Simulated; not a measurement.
# SmPd3, a composed functional: a self-consistent calculation at fixed positions

Program: an electronic-structure code (development build), plane waves with its own PAW datasets. The cell is a slab in vacuum. It was generated, and needn't be a real material.

## Input

Lengths are in Å, energies in eV and positions fractional. Keys for the starting density, mixing and convergence are left out.

```yaml
crystal:
  lattice:
    - [4.001337, 0.0, 0.0]
    - [5.3e-05, 4.002444, 0.0]
    - [0.0, 0.0, 19.06009378]
  atoms:
    - { symbol: Sm, position: [0.996556, 0.051712, 0.44722562] }
    - { symbol: Pd, position: [0.998281, 0.483337, 0.55404207] }
    - { symbol: Pd, position: [0.472483, 0.059493, 0.55371308] }
    - { symbol: Pd, position: [0.526464, 0.484675, 0.44595793] }
kpoints:
  mp_grid: { grid: [5, 5, 1], shift: [0.5, 0.5, 0.0] }
magnetization:
  spin_polarized: false
scf:
  occupations: { method: fermi_dirac }
  lower_state_search: "off"
hamiltonian:
  pseudopotentials: { kind: paw }
  xc: { exchange: { b88: 0.8, rpbe: 0.2 }, correlation: pbe }
efield:
  axis: 3
  dipole_correction: true
  amplitude: 0.213
basis:
  ecutwfc: 420
```

## Result

- Free energy: -29229.8844 eV per cell, -7307.4711 eV per atom (its zero depends on the PAW datasets)
- Energy extrapolated to zero smearing: -29229.4904 eV per cell
- Valence electrons: 70
- k-points at the start of the run: 13
- Spin: not polarised

Electrons near each atom are the smooth valence density's integral over a sphere (radii in Å: Sm 1.40, Pd 1.40). The spheres may overlap, only waves up to 11 Å⁻¹ are summed, and the values aren't ionic charges.

| Atom | Electrons |
|---|---|
| Sm 1 | 13.93 |
| Pd 2 | 17.27 |
| Pd 3 | 17.26 |
| Pd 4 | 17.40 |

Long-wave Fourier components of the smooth valence density, as its integral over the cell times exp(-iG·r), in electrons:

| h k l | d, Å | Re | Im |
|---|---|---|---|
| 0 0 1 | 19.060 | -65.2 | 0.78 |
| 0 0 2 | 9.530 | 51.8 | -1.60 |
| 0 0 3 | 6.353 | -33.1 | 2.36 |
| 0 0 4 | 4.765 | 12.8 | -2.86 |
| 0 1 0 | 4.002 | -4.57 | -11.4 |
| 1 0 0 | 4.001 | -2.79 | 0.31 |
| 0 1 1 | 3.917 | 4.81 | 11.7 |
| 0 1 -1 | 3.917 | 3.63 | 9.65 |
| 1 0 1 | 3.916 | 4.16 | 0.92 |
| 1 0 -1 | 3.916 | 0.99 | -1.49 |
| 0 0 5 | 3.812 | 5.72 | 2.95 |
| 0 1 2 | 3.690 | -4.35 | -10.4 |
| 0 1 -2 | 3.690 | -2.18 | -6.72 |
| 1 0 2 | 3.689 | -4.88 | -1.97 |

This state isn't known to be the ground state.
